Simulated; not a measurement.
# Se2CrNi, r2SCAN: a self-consistent calculation at fixed positions

Program: an electronic-structure code (development build), plane waves with its own PAW datasets. The cell is a known structure type with other elements put in, at an estimated volume. It was generated, and needn't be a real material.

## Input

Lengths are in Å, energies in eV and positions fractional. Keys for the starting density, mixing and convergence are left out.

```yaml
crystal:
  lattice:
    - [3.619044, 0.0, 0.0]
    - [-1.809522, 3.134187, 0.0]
    - [-1.809522, 1.044729, 6.378622]
  atoms:
    - { symbol: Se, position: [0.0, 0.0, 0.0] }
    - { symbol: Se, position: [0.13, 0.87, 0.39] }
    - { symbol: Cr, position: [0.74, 0.26, 0.22] }
    - { symbol: Ni, position: [0.26, 0.74, 0.78] }
kpoints:
  mp_grid: { grid: [6, 6, 3], shift: [0.5, 0.5, 0.5] }
magnetization:
  spin_polarized: false
scf:
  occupations: { method: fermi_dirac, width: 0.0109 }
  lower_state_search: "off"
hamiltonian:
  pseudopotentials: { kind: paw }
  xc: r2scan
basis:
  ecutwfc: 500
```

## Result

- Free energy: -20182.8325 eV per cell, -5045.7081 eV per atom (its zero depends on the PAW datasets)
- Energy extrapolated to zero smearing: -20182.8314 eV per cell
- Valence electrons: 64
- k-points at the start of the run: 33
- Spin: not polarised

Electrons near each atom are the smooth valence density's integral over a sphere (radii in Å: Se 1.40, Cr 1.40, Ni 1.38). The spheres may overlap, only waves up to 11 Å⁻¹ are summed, and the values aren't ionic charges.

| Atom | Electrons |
|---|---|
| Se 1 | 15.37 |
| Se 2 | 15.45 |
| Cr 3 | 13.72 |
| Ni 4 | 17.39 |

Long-wave Fourier components of the smooth valence density, as its integral over the cell times exp(-iG·r), in electrons:

| h k l | d, Å | Re | Im |
|---|---|---|---|
| 0 0 1 | 6.379 | 8.76 | -5.11 |
| 0 0 2 | 3.189 | -8.69 | 12.7 |
| 0 1 0 | 3.093 | 17.2 | 12.3 |
| 1 0 0 | 3.093 | 17.2 | -12.3 |
| 1 -1 -1 | 3.093 | 17.2 | 12.2 |
| 0 1 1 | 2.978 | -12.7 | -10.3 |
| 1 0 -1 | 2.978 | -12.7 | 10.3 |
| 1 -1 0 | 2.978 | -12.7 | -10.3 |
| 0 1 -1 | 2.622 | 20.6 | -0.16 |
| 1 0 1 | 2.622 | 20.6 | 0.16 |
| 1 -1 -2 | 2.622 | 20.6 | -0.16 |
| 0 1 2 | 2.425 | -2.40 | 3.53 |
| 1 0 -2 | 2.425 | -2.40 | -3.53 |
| 1 -1 1 | 2.425 | -2.40 | 3.55 |

This state isn't known to be the ground state.
